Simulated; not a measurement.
# PtTl2Cl6Br, r2SCAN50: a self-consistent calculation at fixed positions

Program: an electronic-structure code (development build), plane waves with its own PAW datasets. The cell is a crystal's, with a point defect. It was generated, and needn't be a real material.

## Input

Lengths are in Å, energies in eV and positions fractional. Keys for the starting density, mixing and convergence are left out.

```yaml
crystal:
  lattice:
    - [0.031591, 5.206242, 5.184082]
    - [5.208971, 0.014152, 5.201521]
    - [5.191532, 5.206242, 0.031591]
  atoms:
    - { symbol: Pt, position: [0.99134, 0.995874, 0.995463] }
    - { symbol: Tl, position: [0.263378, 0.254352, 0.263561] }
    - { symbol: Tl, position: [0.767683, 0.740805, 0.766344] }
    - { symbol: Cl, position: [0.765224, 0.20614, 0.242247] }
    - { symbol: Cl, position: [0.235427, 0.754047, 0.234443] }
    - { symbol: Cl, position: [0.25376, 0.763435, 0.778545] }
    - { symbol: Cl, position: [0.798814, 0.209939, 0.756091] }
    - { symbol: Cl, position: [0.23242, 0.248909, 0.75546] }
    - { symbol: Cl, position: [0.733759, 0.768071, 0.237079] }
    - { symbol: Br, position: [0.453372, 0.554193, 0.530941] }
kpoints:
  mp_grid: { grid: [2, 2, 2], shift: [0, 0, 0] }
magnetization:
  spin_polarized: false
scf:
  occupations: { method: cold, width: 0.0262 }
hamiltonian:
  pseudopotentials: { kind: paw }
  xc: r2scan50
total_charge: 1
basis:
  ecutwfc: 500
```

## Result

The hybrid ran on the mesh above. Its free energy and density were then corrected to a 3×3×3 mesh, by adding the change that an r2SCAN run showed between the two meshes.

- Free energy: -44734.9740 eV per cell, -4473.4974 eV per atom (its zero depends on the PAW datasets)
- Valence electrons: 92
- k-points at the start of the run: 8
- Spin: not polarised

Electrons near each atom are the smooth valence density's integral over a sphere (radii in Å: Pt 1.40, Tl 1.40, Cl 1.28, Br 1.40). The spheres may overlap, only waves up to 11 Å⁻¹ are summed, and the values aren't ionic charges.

| Atom | Electrons |
|---|---|
| Pt 1 | 16.88 |
| Tl 2 | 11.03 |
| Tl 3 | 11.03 |
| Cl 4 | 6.13 |
| Cl 5 | 6.17 |
| Cl 6 | 6.21 |
| Cl 7 | 6.26 |
| Cl 8 | 6.07 |
| Cl 9 | 6.10 |
| Br 10 | 5.81 |

Long-wave Fourier components of the smooth valence density, as its integral over the cell times exp(-iG·r), in electrons:

| h k l | d, Å | Re | Im |
|---|---|---|---|
| 1 1 1 | 6.019 | 15.2 | 2.73 |
| 0 1 0 | 5.997 | 13.9 | 2.46 |
| 1 0 0 | 5.970 | 13.4 | -0.99 |
| 0 0 1 | 5.970 | 13.2 | 1.32 |
| 1 0 1 | 5.199 | 10.9 | 6.43 |
| 0 1 1 | 5.184 | 10.5 | 0.74 |
| 1 1 0 | 5.177 | 10.6 | 2.48 |
| 1 2 1 | 3.681 | 23.7 | -2.43 |
| 1 1 2 | 3.676 | 23.4 | -3.20 |
| 2 1 1 | 3.673 | 23.2 | -4.00 |
| 1 -1 0 | 3.666 | 23.7 | 5.18 |
| 0 1 -1 | 3.663 | 23.6 | 2.57 |
| 1 0 -1 | 3.646 | 23.4 | 0.06 |
| 2 1 2 | 3.140 | 7.28 | 2.22 |

This state isn't known to be the ground state.
